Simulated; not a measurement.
# TiSe2Li, a composed functional: a self-consistent calculation at fixed positions

Program: an electronic-structure code (development build), plane waves with its own PAW datasets. The cell is a known structure type with other elements put in, at an estimated volume. It was generated, and needn't be a real material.

## Input

Lengths are in Å, energies in eV and positions fractional. Keys for the starting density, mixing and convergence are left out.

```yaml
crystal:
  lattice:
    - [1.829236, 3.168328, 0.0]
    - [-1.829236, 3.168328, 0.0]
    - [0.0, 0.0, 6.544742]
  atoms:
    - { symbol: Ti, position: [0.0, 0.0, 0.0] }
    - { symbol: Se, position: [0.33333, 0.33334, 0.238] }
    - { symbol: Se, position: [0.66667, 0.66666, 0.762] }
    - { symbol: Li, position: [0.0, 0.0, 0.5] }
kpoints:
  mp_grid: { grid: [6, 6, 3], shift: [0.0, 0.0, 0.5] }
magnetization:
  spin_polarized: false
scf:
  occupations: { method: fermi_dirac, width: 0.0251 }
  lower_state_search: "off"
hamiltonian:
  pseudopotentials: { kind: paw }
  xc: { exchange: { rpw86: 0.46, rpbe: 0.54 }, correlation: lda }
basis:
  ecutwfc: 420
```

## Result

- Free energy: -13799.9997 eV per cell, -3449.9999 eV per atom (its zero depends on the PAW datasets)
- Energy extrapolated to zero smearing: -13799.9942 eV per cell
- Valence electrons: 47
- k-points at the start of the run: 17
- Spin: not polarised

Electrons near each atom are the smooth valence density's integral over a sphere (radii in Å: Ti 1.40, Se 1.40, Li 1.40). The spheres may overlap, only waves up to 11 Å⁻¹ are summed, and the values aren't ionic charges.

| Atom | Electrons |
|---|---|
| Ti 1 | 10.89 |
| Se 2 | 15.23 |
| Se 3 | 15.23 |
| Li 4 | 2.65 |

Long-wave Fourier components of the smooth valence density, as the integral over the cell of the density times exp(-iG·r), in electrons:

| h k l | d, Å | Re | Im |
|---|---|---|---|
| 0 0 1 | 6.545 | 10.2 | 0.00 |
| 0 0 2 | 3.272 | -13.3 | 0.00 |
| 0 1 0 | 3.168 | -1.85 | 0.00 |
| 1 0 0 | 3.168 | -1.85 | 0.00 |
| 1 1 0 | 3.168 | -1.85 | 0.00 |
| 0 1 1 | 2.852 | -13.9 | 0.00 |
| 0 1 -1 | 2.852 | 22.7 | 0.00 |
| 1 0 1 | 2.852 | -13.9 | 0.00 |
| 1 0 -1 | 2.852 | 22.7 | 0.00 |
| 1 1 1 | 2.852 | 22.7 | 0.00 |
| 1 1 -1 | 2.852 | -13.9 | 0.00 |
| 0 1 2 | 2.276 | 13.6 | 0.00 |
| 0 1 -2 | 2.276 | 18.2 | 0.00 |
| 1 0 2 | 2.276 | 13.6 | 0.00 |

This state isn't known to be the ground state.
